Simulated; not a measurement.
# NaC, PBE: a self-consistent calculation at fixed positions

Program: an electronic-structure code (development build), plane waves with its own PAW datasets. The cell is a known structure type with other elements put in, then strained and with its atoms displaced. It was generated, and needn't be a real material.

## Input

Lengths are in Å, energies in eV and positions fractional. Keys for the starting density, mixing and convergence are left out.

```yaml
crystal:
  lattice:
    - [-0.043003, 2.483188, 2.47276]
    - [2.441834, -0.0911, 2.520857]
    - [2.435946, 2.525397, -0.085211]
  atoms:
    - { symbol: Na, position: [0.986766, 0.938974, 0.97966] }
    - { symbol: C, position: [0.446522, 0.500772, 0.497887] }
kpoints:
  mp_grid: { grid: [6, 6, 6], shift: [0.0, 0.0, 0.0] }
magnetization:
  spin_polarized: false
scf:
  occupations: { method: fermi_dirac }
  lower_state_search: "off"
hamiltonian:
  pseudopotentials: { kind: paw }
  xc: pbe
basis:
  ecutwfc: 420
```

## Result

- Free energy: -1732.1790 eV per cell, -866.0895 eV per atom (its zero depends on the PAW datasets)
- Energy extrapolated to zero smearing: -1732.1417 eV per cell
- Valence electrons: 13
- k-points at the start of the run: 112
- Spin: not polarised

Electrons near each atom are the smooth valence density's integral over a sphere (radii in Å: Na 1.40, C 1.06). The spheres may overlap, only waves up to 11 Å⁻¹ are summed, and the values aren't ionic charges.

| Atom | Electrons |
|---|---|
| Na 1 | 8.51 |
| C 2 | 3.12 |

Long-wave Fourier components of the smooth valence density, as its integral over the cell times exp(-iG·r), in electrons:

| h k l | d, Å | Re | Im |
|---|---|---|---|
| 0 1 0 | 2.958 | 3.97 | 2.50 |
| 0 0 1 | 2.949 | 4.40 | 0.82 |
| 1 0 0 | 2.888 | 4.55 | -0.16 |
| 1 1 1 | 2.821 | 3.45 | 2.95 |
| 1 0 1 | 2.547 | 7.67 | 1.89 |
| 1 1 0 | 2.537 | 7.14 | 3.33 |
| 0 1 1 | 2.460 | 6.92 | 2.96 |
| 0 1 -1 | 1.846 | 5.67 | 1.24 |
| 1 -1 0 | 1.787 | 5.36 | -1.16 |
| 1 0 -1 | 1.780 | 5.55 | 0.04 |
| 1 2 1 | 1.752 | 3.37 | 4.18 |
| 1 1 2 | 1.752 | 4.27 | 3.40 |
| 2 1 1 | 1.752 | 4.29 | 3.46 |
| 1 -1 1 | 1.559 | 3.69 | -0.89 |

This state isn't known to be the ground state.
